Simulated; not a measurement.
# Ce2As2Cd2O2ZnAgF3, PBE: a self-consistent calculation at fixed positions

Program: an electronic-structure code (development build), plane waves with its own PAW datasets. The cell is a stack of two films. It was generated, and needn't be a real material.

## Input

Lengths are in Å, energies in eV and positions fractional. Keys for the starting density, mixing and convergence are left out.

```yaml
crystal:
  lattice:
    - [3.899341, 0.098215, -0.111783]
    - [0.098215, 4.051894, 0.001504]
    - [-0.396082, 0.005328, 14.596152]
  atoms:
    - { symbol: Ce, position: [0.936308, 0.092076, 0.495363] }
    - { symbol: Ce, position: [0.449434, 0.599363, 0.329282] }
    - { symbol: As, position: [0.924607, 0.084856, 0.198899] }
    - { symbol: As, position: [0.438636, 0.572673, 0.616346] }
    - { symbol: Cd, position: [0.956504, 0.57497, 0.066975] }
    - { symbol: Cd, position: [0.437182, 0.063307, 0.067177] }
    - { symbol: O, position: [0.939671, 0.603921, 0.410069] }
    - { symbol: O, position: [0.450734, 0.072167, 0.412258] }
    - { symbol: Zn, position: [0.808032, 0.414339, 0.894595] }
    - { symbol: Ag, position: [0.302672, 0.877351, 0.76808] }
    - { symbol: F, position: [0.811164, 0.881705, 0.893948] }
    - { symbol: F, position: [0.808515, 0.38017, 0.766115] }
    - { symbol: F, position: [0.295525, 0.387531, 0.893201] }
kpoints:
  mp_grid: { grid: [5, 5, 2], shift: [0.5, 0.5, 0.0] }
magnetization:
  spin_polarized: false
scf:
  occupations: { method: fermi_dirac, width: 0.1447 }
  lower_state_search: "off"
hamiltonian:
  pseudopotentials: { kind: paw }
  xc: pbe
basis:
  ecutwfc: 420
```

## Result

- Free energy: -53848.3295 eV per cell, -4142.1792 eV per atom (its zero depends on the PAW datasets)
- Energy extrapolated to zero smearing: -53847.9746 eV per cell
- Valence electrons: 158
- k-points at the start of the run: 26
- Spin: not polarised

Electrons near each atom are the smooth valence density's integral over a sphere (radii in Å: Ce 1.40, As 1.40, Cd 1.40, O 0.95, Zn 1.40, Ag 1.40, F 0.96). The spheres may overlap, only waves up to 11 Å⁻¹ are summed, and the values aren't ionic charges.

| Atom | Electrons |
|---|---|
| Ce 1 | 9.39 |
| Ce 2 | 9.42 |
| As 3 | 14.07 |
| As 4 | 13.80 |
| Cd 5 | 18.86 |
| Cd 6 | 18.81 |
| O 7 | 5.73 |
| O 8 | 5.73 |
| Zn 9 | 12.04 |
| Ag 10 | 17.79 |
| F 11 | 6.71 |
| F 12 | 6.68 |
| F 13 | 6.72 |

Long-wave Fourier components of the smooth valence density, as its integral over the cell times exp(-iG·r), in electrons:

| h k l | d, Å | Re | Im |
|---|---|---|---|
| 0 0 1 | 14.579 | 25.5 | 4.46 |
| 0 0 2 | 7.289 | 6.54 | -1.34 |
| 0 0 3 | 4.860 | -8.53 | -25.9 |
| 0 1 0 | 4.048 | -1.35 | 2.89 |
| 0 1 1 | 3.903 | -5.88 | -18.2 |
| 0 1 -1 | 3.898 | 10.2 | 4.85 |
| 1 0 0 | 3.891 | 1.26 | 0.39 |
| 1 0 -1 | 3.813 | 3.18 | 19.4 |
| 1 0 1 | 3.708 | 20.0 | -4.79 |
| 0 0 4 | 3.645 | -14.2 | -17.3 |
| 0 1 2 | 3.543 | -6.60 | -11.4 |
| 0 1 -2 | 3.535 | -9.99 | 0.23 |
| 1 0 -2 | 3.515 | 10.2 | 4.68 |
| 1 0 2 | 3.356 | -5.02 | 9.59 |

This state isn't known to be the ground state.
